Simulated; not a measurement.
# F16S8Yb12O, PBE: a self-consistent calculation at fixed positions

Program: an electronic-structure code (development build), plane waves with its own PAW datasets. The cell is a crystal's, with a point defect. It was generated, and needn't be a real material.

## Input

Lengths are in Å, energies in eV and positions fractional. Keys for the starting density, mixing and convergence are left out.

```yaml
crystal:
  lattice:
    - [-0.062922, 7.550793, -0.075551]
    - [7.585735, -0.062922, -0.256865]
    - [2.195297, 1.964498, -9.644411]
  atoms:
    - { symbol: F, position: [0.472706, 0.222765, 0.153807] }
    - { symbol: F, position: [0.461609, 0.710397, 0.162701] }
    - { symbol: F, position: [0.964919, 0.198791, 0.162092] }
    - { symbol: F, position: [0.940171, 0.713165, 0.165334] }
    - { symbol: F, position: [0.202063, 0.469732, 0.151995] }
    - { symbol: F, position: [0.204455, 0.952412, 0.160213] }
    - { symbol: F, position: [0.712608, 0.46308, 0.154257] }
    - { symbol: F, position: [0.718057, 0.960942, 0.155553] }
    - { symbol: F, position: [0.03826, 0.292974, 0.829849] }
    - { symbol: F, position: [0.038861, 0.798373, 0.840469] }
    - { symbol: F, position: [0.53182, 0.282982, 0.853123] }
    - { symbol: F, position: [0.538261, 0.807112, 0.835798] }
    - { symbol: F, position: [0.293378, 0.029766, 0.831314] }
    - { symbol: F, position: [0.270956, 0.538122, 0.832532] }
    - { symbol: F, position: [0.78653, 0.033383, 0.850539] }
    - { symbol: F, position: [0.797079, 0.537635, 0.83589] }
    - { symbol: S, position: [0.083956, 0.095026, 0.607586] }
    - { symbol: S, position: [0.099319, 0.586528, 0.622404] }
    - { symbol: S, position: [0.594735, 0.10556, 0.609975] }
    - { symbol: S, position: [0.594132, 0.598422, 0.622015] }
    - { symbol: S, position: [0.427721, 0.414241, 0.381538] }
    - { symbol: S, position: [0.397136, 0.917798, 0.369342] }
    - { symbol: S, position: [0.906732, 0.400417, 0.375323] }
    - { symbol: S, position: [0.896518, 0.885737, 0.394561] }
    - { symbol: Yb, position: [0.987895, 0.991882, 0.016369] }
    - { symbol: Yb, position: [0.000681, 0.484946, 0.003398] }
    - { symbol: Yb, position: [0.497191, 0.0011, 0.988105] }
    - { symbol: Yb, position: [0.50185, 0.491945, 0.002064] }
    - { symbol: Yb, position: [0.177701, 0.147027, 0.32774] }
    - { symbol: Yb, position: [0.164596, 0.660527, 0.326783] }
    - { symbol: Yb, position: [0.658168, 0.189554, 0.320737] }
    - { symbol: Yb, position: [0.682159, 0.679314, 0.315987] }
    - { symbol: Yb, position: [0.336358, 0.332389, 0.682718] }
    - { symbol: Yb, position: [0.336615, 0.822425, 0.675505] }
    - { symbol: Yb, position: [0.821036, 0.310122, 0.682473] }
    - { symbol: Yb, position: [0.82585, 0.820014, 0.676836] }
    - { symbol: O, position: [0.244817, 0.793038, 0.039911] }
kpoints:
  mp_grid: { grid: [3, 3, 2], shift: [0.0, 0.5, 0.0] }
magnetization:
  spin_polarized: false
scf:
  occupations: { method: fermi_dirac, width: 0.0314 }
  lower_state_search: "off"
hamiltonian:
  pseudopotentials: { kind: paw }
  xc: pbe
basis:
  ecutwfc: 420
```

## Result

- Free energy: -186311.1839 eV per cell, -5035.4374 eV per atom (its zero depends on the PAW datasets)
- Energy extrapolated to zero smearing: -186311.0357 eV per cell
- Valence electrons: 454
- k-points at the start of the run: 10
- Spin: not polarised

Electrons near each atom are the smooth valence density's integral over a sphere (radii in Å: F 0.96, S 1.32, Yb 1.40, O 0.95). The spheres may overlap, only waves up to 11 Å⁻¹ are summed, and the values aren't ionic charges.

| Atom | Electrons |
|---|---|
| F 1 | 6.75 |
| F 2 | 6.72 |
| F 3 | 6.73 |
| F 4 | 6.77 |
| F 5 | 6.72 |
| F 6 | 6.72 |
| F 7 | 6.75 |
| F 8 | 6.75 |
| F 9 | 6.72 |
| F 10 | 6.71 |
| F 11 | 6.75 |
| F 12 | 6.73 |
| F 13 | 6.72 |
| F 14 | 6.74 |
| F 15 | 6.74 |
| F 16 | 6.73 |
| S 17 | 5.41 |
| S 18 | 5.42 |
| S 19 | 5.46 |
| S 20 | 5.48 |
| S 21 | 5.46 |
| S 22 | 5.50 |
| S 23 | 5.42 |
| S 24 | 5.46 |
| Yb 25 | 22.01 |
| Yb 26 | 21.93 |
| Yb 27 | 22.02 |
| Yb 28 | 21.94 |
| Yb 29 | 22.07 |
| Yb 30 | 22.00 |
| Yb 31 | 22.10 |
| Yb 32 | 22.12 |
| Yb 33 | 22.04 |
| Yb 34 | 22.00 |
| Yb 35 | 22.04 |
| Yb 36 | 22.05 |
| O 37 | 5.48 |

Long-wave Fourier components of the smooth valence density, as its integral over the cell times exp(-iG·r), in electrons:

| h k l | d, Å | Re | Im |
|---|---|---|---|
| 0 0 1 | 9.544 | 42.7 | -2.21 |
| 1 0 0 | 7.377 | -2.10 | -1.12 |
| 0 1 0 | 7.335 | 2.61 | 5.01 |
| 0 1 1 | 6.708 | 4.21 | 2.08 |
| 1 0 1 | 6.552 | 0.43 | -7.55 |
| 1 -1 0 | 5.394 | -6.06 | -7.48 |
| 1 0 -1 | 5.314 | 0.09 | 2.99 |
| 0 1 -1 | 5.205 | -2.24 | 2.42 |
| 1 1 1 | 5.189 | 2.18 | -3.19 |
| 1 1 0 | 5.028 | 6.14 | 4.41 |
| 0 0 2 | 4.772 | -55.2 | -4.70 |
| 1 -1 -1 | 4.764 | 4.44 | 6.11 |
| 1 -1 1 | 4.631 | -15.6 | -2.48 |
| 0 1 2 | 4.573 | 8.34 | 2.28 |

This state isn't known to be the ground state.
